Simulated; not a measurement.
# Br4Ag2, PBE0: a self-consistent calculation at fixed positions

Program: an electronic-structure code (development build), plane waves with its own PAW datasets. The cell is a known structure type with other elements put in, at an estimated volume. It was generated, and needn't be a real material.

## Input

Lengths are in Å, energies in eV and positions fractional. Keys for the starting density, mixing and convergence are left out.

```yaml
crystal:
  lattice:
    - [0.0, 0.0, 5.682382]
    - [3.679732, -3.679732, 2.841191]
    - [3.679732, 3.679732, -2.841191]
  atoms:
    - { symbol: Br, position: [0.658, 0.5, 0.816] }
    - { symbol: Br, position: [0.158, 0.184, 0.5] }
    - { symbol: Br, position: [0.342, 0.5, 0.184] }
    - { symbol: Br, position: [0.842, 0.816, 0.5] }
    - { symbol: Ag, position: [0.25, 0.0, 0.0] }
    - { symbol: Ag, position: [0.75, 0.0, 0.0] }
kpoints:
  mp_grid: { grid: [3, 2, 2], shift: [0, 0, 0] }
magnetization:
  spin_polarized: false
scf:
  occupations: { method: gaussian, width: 0.2921 }
hamiltonian:
  pseudopotentials: { kind: paw }
  xc: pbe0
basis:
  ecutwfc: 420
```

## Result

The hybrid ran on the mesh above. Its free energy and density were then corrected to a 4×4×4 mesh, by adding the change that a PBE run showed between the two meshes.

- Free energy: -26324.7014 eV per cell, -4387.4502 eV per atom (its zero depends on the PAW datasets)
- Valence electrons: 66
- k-points at the start of the run: 6
- Spin: not polarised

Electrons near each atom are the smooth valence density's integral over a sphere (radii in Å: Br 1.40, Ag 1.40). The spheres may overlap, only waves up to 11 Å⁻¹ are summed, and the values aren't ionic charges.

| Atom | Electrons |
|---|---|
| Br 1 | 5.88 |
| Br 2 | 5.88 |
| Br 3 | 5.88 |
| Br 4 | 5.88 |
| Ag 5 | 17.81 |
| Ag 6 | 17.81 |

Long-wave Fourier components of the smooth valence density, as its integral over the cell times exp(-iG·r), in electrons:

| h k l | d, Å | Re | Im |
|---|---|---|---|
| 0 0 1 | 5.204 | 26.4 | 0.00 |
| 0 1 0 | 5.204 | 26.4 | 0.00 |
| 0 1 1 | 3.680 | 22.4 | 0.00 |
| 0 1 -1 | 3.680 | 22.4 | 0.00 |
| 1 0 1 | 2.848 | -7.65 | 0.00 |
| 1 0 -2 | 2.848 | 7.84 | 0.00 |
| 1 1 1 | 2.848 | 7.68 | 0.00 |
| 1 1 -2 | 2.848 | -7.84 | 0.00 |
| 1 2 0 | 2.848 | -7.84 | 0.00 |
| 1 2 -1 | 2.848 | 7.84 | 0.00 |
| 1 -1 0 | 2.848 | 7.65 | 0.00 |
| 1 -1 -1 | 2.848 | -7.68 | 0.00 |
| 2 1 -1 | 2.841 | -14.4 | 0.00 |
| 0 0 2 | 2.602 | 23.9 | 0.00 |

This state isn't known to be the ground state.
